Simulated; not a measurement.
# Ca8C8O24, a composed functional: a self-consistent calculation at fixed positions

Program: an electronic-structure code (development build), plane waves with its own PAW datasets. The cell is a slab in vacuum. It was generated, and needn't be a real material.

## Input

Lengths are in Å, energies in eV and positions fractional. Keys for the starting density, mixing and convergence are left out.

```yaml
crystal:
  lattice:
    - [4.942564, 0.0, 0.0]
    - [2.492876, 5.821902, 0.0]
    - [0.0, 0.0, 28.187987]
  atoms:
    - { symbol: Ca, position: [0.925596, 0.973537, 0.021151] }
    - { symbol: Ca, position: [0.544346, 0.796742, 0.162374] }
    - { symbol: Ca, position: [0.12805, 0.596183, 0.308524] }
    - { symbol: Ca, position: [0.726025, 0.410339, 0.450159] }
    - { symbol: Ca, position: [0.225592, 0.38336, 0.092889] }
    - { symbol: Ca, position: [0.818159, 0.186885, 0.237019] }
    - { symbol: Ca, position: [0.432137, 0.012852, 0.375102] }
    - { symbol: Ca, position: [0.035246, 0.802978, 0.519012] }
    - { symbol: C, position: [0.592977, 0.67135, 0.054754] }
    - { symbol: C, position: [0.164484, 0.496268, 0.194914] }
    - { symbol: C, position: [0.804816, 0.292681, 0.34303] }
    - { symbol: C, position: [0.373098, 0.101135, 0.484426] }
    - { symbol: C, position: [0.878431, 0.097021, 0.122329] }
    - { symbol: C, position: [0.467394, 0.89669, 0.268285] }
    - { symbol: C, position: [0.083615, 0.692516, 0.408838] }
    - { symbol: C, position: [0.662693, 0.5305, 0.554253] }
    - { symbol: O, position: [0.497803, 0.607228, 0.092196] }
    - { symbol: O, position: [0.050258, 0.448297, 0.238697] }
    - { symbol: O, position: [0.67449, 0.233198, 0.375462] }
    - { symbol: O, position: [0.260083, 0.044562, 0.519943] }
    - { symbol: O, position: [0.86663, 0.678762, 0.05732] }
    - { symbol: O, position: [0.455822, 0.501314, 0.195402] }
    - { symbol: O, position: [0.041439, 0.310433, 0.337041] }
    - { symbol: O, position: [0.614232, 0.127147, 0.48597] }
    - { symbol: O, position: [0.426054, 0.746496, 0.018899] }
    - { symbol: O, position: [0.042631, 0.561746, 0.155083] }
    - { symbol: O, position: [0.601801, 0.35818, 0.310162] }
    - { symbol: O, position: [0.225864, 0.156669, 0.447923] }
    - { symbol: O, position: [0.984952, 0.126992, 0.0899] }
    - { symbol: O, position: [0.610651, 0.946067, 0.234688] }
    - { symbol: O, position: [0.209574, 0.738393, 0.37456] }
    - { symbol: O, position: [0.761794, 0.56718, 0.51506] }
    - { symbol: O, position: [0.629921, 0.081468, 0.126117] }
    - { symbol: O, position: [0.221316, 0.888053, 0.271894] }
    - { symbol: O, position: [0.834785, 0.697794, 0.414088] }
    - { symbol: O, position: [0.406051, 0.538132, 0.548455] }
    - { symbol: O, position: [0.454477, 0.232209, 0.019798] }
    - { symbol: O, position: [0.063348, 0.026121, 0.163727] }
    - { symbol: O, position: [0.644208, 0.839259, 0.302837] }
    - { symbol: O, position: [0.241786, 0.656837, 0.44941] }
kpoints:
  mp_grid: { grid: [4, 3, 1], shift: [0.5, 0.5, 0.0] }
magnetization:
  spin_polarized: false
scf:
  occupations: { method: fermi_dirac, width: 0.0456 }
  lower_state_search: "off"
hamiltonian:
  pseudopotentials: { kind: paw }
  xc:
    exchange: { pbe: { weight: 1.0, kappa: 1.152, mu: 0.1971 } }
    correlation: lda
basis:
  ecutwfc: 420
```

## Result

- Free energy: -30524.7531 eV per cell, -763.1188 eV per atom (its zero depends on the PAW datasets)
- Energy extrapolated to zero smearing: -30524.6772 eV per cell
- Valence electrons: 256
- k-points at the start of the run: 6
- Spin: not polarised

Electrons near each atom are the smooth valence density's integral over a sphere (radii in Å: Ca 1.40, C 1.06, O 0.95). The spheres may overlap, only waves up to 11 Å⁻¹ are summed, and the values aren't ionic charges.

| Atom | Electrons |
|---|---|
| Ca 1 | 8.56 |
| Ca 2 | 8.67 |
| Ca 3 | 8.79 |
| Ca 4 | 8.67 |
| Ca 5 | 8.73 |
| Ca 6 | 8.62 |
| Ca 7 | 8.60 |
| Ca 8 | 8.66 |
| C 9 | 5.72 |
| C 10 | 5.04 |
| C 11 | 6.25 |
| C 12 | 6.39 |
| C 13 | 6.42 |
| C 14 | 6.23 |
| C 15 | 6.18 |
| C 16 | 5.18 |
| O 17 | 6.01 |
| O 18 | 5.79 |
| O 19 | 6.08 |
| O 20 | 6.02 |
| O 21 | 5.91 |
| O 22 | 5.79 |
| O 23 | 6.11 |
| O 24 | 6.04 |
| O 25 | 5.95 |
| O 26 | 6.05 |
| O 27 | 6.02 |
| O 28 | 6.12 |
| O 29 | 6.33 |
| O 30 | 6.04 |
| O 31 | 6.10 |
| O 32 | 6.02 |
| O 33 | 6.04 |
| O 34 | 6.07 |
| O 35 | 6.10 |
| O 36 | 5.96 |
| O 37 | 5.44 |
| O 38 | 5.84 |
| O 39 | 6.08 |
| O 40 | 5.96 |

Long-wave Fourier components of the smooth valence density, as its integral over the cell times exp(-iG·r), in electrons:

| h k l | d, Å | Re | Im |
|---|---|---|---|
| 0 0 1 | 28.188 | -26.9 | -136 |
| 0 0 2 | 14.094 | 29.2 | -10.8 |
| 0 0 3 | 9.396 | -19.4 | -32.2 |
| 0 0 4 | 7.047 | 19.3 | -21.9 |
| 0 1 0 | 5.822 | -1.71 | 10.1 |
| 0 1 1 | 5.702 | 8.90 | -1.24 |
| 0 1 -1 | 5.702 | 8.05 | 1.44 |
| 0 0 5 | 5.638 | -16.8 | -5.15 |
| 0 1 2 | 5.381 | 4.99 | 8.87 |
| 0 1 -2 | 5.381 | -5.24 | 3.91 |
| 0 1 3 | 4.949 | 0.02 | -1.45 |
| 0 1 -3 | 4.949 | 7.56 | 0.52 |
| 0 0 6 | 4.698 | 13.6 | -15.7 |
| 1 1 0 | 4.556 | 7.47 | 3.70 |

This state isn't known to be the ground state.
